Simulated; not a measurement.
# Cr2S4H2, r2SCAN +U: a self-consistent calculation at fixed positions

Program: an electronic-structure code (development build), plane waves with its own PAW datasets. The cell is a known structure type with other elements put in, at an estimated volume. It was generated, and needn't be a real material.

## Input

Lengths are in Å, energies in eV and positions fractional. Keys for the starting density, mixing and convergence are left out.

```yaml
crystal:
  lattice:
    - [5.8594672, 0.0, 0.0]
    - [0.0, 5.20894975, 0.0]
    - [0.0, 0.0, 3.56281523]
  atoms:
    - { symbol: Cr, position: [0.0, 0.2384, 0.0] }
    - { symbol: Cr, position: [0.5, 0.7616, 0.5] }
    - { symbol: S, position: [0.3205, 0.4816, 0.0] }
    - { symbol: S, position: [0.8205, 0.5184, 0.5] }
    - { symbol: S, position: [0.6207, 0.9925, 0.0] }
    - { symbol: S, position: [0.1207, 0.0075, 0.5] }
    - { symbol: H, position: [0.5093, 0.2044, 0.0] }
    - { symbol: H, position: [0.0093, 0.7956, 0.5] }
kpoints:
  mp_grid: { grid: [3, 4, 5], shift: [0.0, 0.0, 0.0] }
magnetization:
  spin_polarized: true
scf:
  occupations: { method: tetrahedron }
hamiltonian:
  pseudopotentials: { kind: paw }
  xc: r2scan
  hubbard:
    projectors: all-electron-ortho-atomic
    sites: [{ species: Cr, l: d, u_eff: 5.77 }]
basis:
  ecutwfc: 500
```

## Result

- Free energy: -10418.1191 eV per cell, -1302.2649 eV per atom (its zero depends on the PAW datasets)
- Valence electrons: 54
- k-points at the start of the run: 18
- Spin: collinear
- Total spin moment of the cell: about 6.0 μB

Electrons near each atom are the smooth valence density's integral over a sphere (radii in Å: Cr 1.40, S 1.32, H 0.66). The spheres may overlap, only waves up to 11 Å⁻¹ are summed, and the values aren't ionic charges. The spin moments are the program's own, from other spheres that don't overlap.

| Atom | Electrons | Spin moment, μB |
|---|---|---|
| Cr 1 | 13.49 | 3.06 |
| Cr 2 | 13.49 | 3.06 |
| S 3 | 5.49 | -0.17 |
| S 4 | 5.49 | -0.17 |
| S 5 | 5.85 | -0.04 |
| S 6 | 5.85 | -0.04 |
| H 7 | 0.85 | 0.01 |
| H 8 | 0.85 | 0.01 |

Long-wave Fourier components of the smooth valence density, as its integral over the cell times exp(-iG·r), in electrons:

| h k l | d, Å | Re | Im |
|---|---|---|---|
| 0 1 0 | 5.209 | 2.09 | 0.00 |
| 1 1 0 | 3.893 | -0.91 | -19.8 |
| 1 -1 0 | 3.893 | 0.91 | 19.8 |
| 1 0 1 | 3.044 | 11.3 | -1.19 |
| 1 0 -1 | 3.044 | 11.3 | -1.19 |
| 0 1 1 | 2.941 | 0.00 | -19.9 |
| 0 1 -1 | 2.941 | 0.00 | -19.9 |
| 2 0 0 | 2.930 | 16.7 | -1.29 |
| 1 1 1 | 2.628 | -0.33 | 6.49 |
| 1 1 -1 | 2.628 | -0.33 | 6.49 |
| 1 -1 1 | 2.628 | -0.33 | 6.49 |
| 1 -1 -1 | 2.628 | -0.33 | 6.49 |
| 0 2 0 | 2.604 | -9.63 | 0.00 |
| 2 1 0 | 2.554 | 4.15 | -6.80 |

This state isn't known to be the ground state.
